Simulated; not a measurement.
# Eu2NAs, PBE: a self-consistent calculation at fixed positions

Program: an electronic-structure code (development build), plane waves with its own PAW datasets. The cell is a known structure type with other elements put in, at an estimated volume. It was generated, and needn't be a real material.

## Input

Lengths are in Å, energies in eV and positions fractional. Keys for the starting density, mixing and convergence are left out.

```yaml
crystal:
  lattice:
    - [2.0655, 3.57755, 0.0]
    - [-2.0655, 3.57755, 0.0]
    - [0.0, -2.385033, 6.87715]
  atoms:
    - { symbol: Eu, position: [0.23728, 0.23728, 0.71184] }
    - { symbol: Eu, position: [0.76272, 0.76272, 0.28816] }
    - { symbol: "N", position: [0.0, 0.0, 0.0] }
    - { symbol: As, position: [0.5, 0.5, 0.5] }
kpoints:
  mp_grid: { grid: [5, 5, 3], shift: [0.5, 0.5, 0.5] }
magnetization:
  spin_polarized: false
scf:
  occupations: { method: cold, width: 0.0132 }
  lower_state_search: "off"
hamiltonian:
  pseudopotentials: { kind: paw }
  xc: pbe
basis:
  ecutwfc: 420
```

## Result

- Free energy: -22760.4228 eV per cell, -5690.1057 eV per atom (its zero depends on the PAW datasets)
- Energy extrapolated to zero smearing: -22760.4238 eV per cell
- Valence electrons: 54
- k-points at the start of the run: 24
- Spin: not polarised

Electrons near each atom are the smooth valence density's integral over a sphere (radii in Å: Eu 1.40, N 1.02, As 1.40). The spheres may overlap, only waves up to 11 Å⁻¹ are summed, and the values aren't ionic charges.

| Atom | Electrons |
|---|---|
| Eu 1 | 14.70 |
| Eu 2 | 14.70 |
| N 3 | 4.33 |
| As 4 | 14.44 |

Long-wave Fourier components of the smooth valence density, as its integral over the cell times exp(-iG·r), in electrons:

| h k l | d, Å | Re | Im |
|---|---|---|---|
| 0 0 1 | 6.877 | -16.1 | 0.00 |
| 1 0 0 | 3.525 | -5.53 | 0.00 |
| 0 1 0 | 3.525 | -5.53 | 0.00 |
| 1 1 -1 | 3.525 | -5.53 | 0.00 |
| 0 0 2 | 3.439 | -4.06 | 0.00 |
| 1 0 -1 | 3.380 | -6.21 | 0.00 |
| 1 1 0 | 3.380 | -6.21 | 0.00 |
| 0 1 -1 | 3.380 | -6.21 | 0.00 |
| 0 1 1 | 2.940 | 31.2 | 0.00 |
| 1 0 1 | 2.940 | 31.2 | 0.00 |
| 1 1 -2 | 2.940 | 31.2 | 0.00 |
| 1 0 -2 | 2.703 | 0.47 | 0.00 |
| 1 1 1 | 2.703 | 0.46 | 0.00 |
| 0 1 -2 | 2.703 | 0.47 | 0.00 |

A later search on this cell and these settings reached a state 7.8 meV per atom lower, so the state above isn't the ground state.
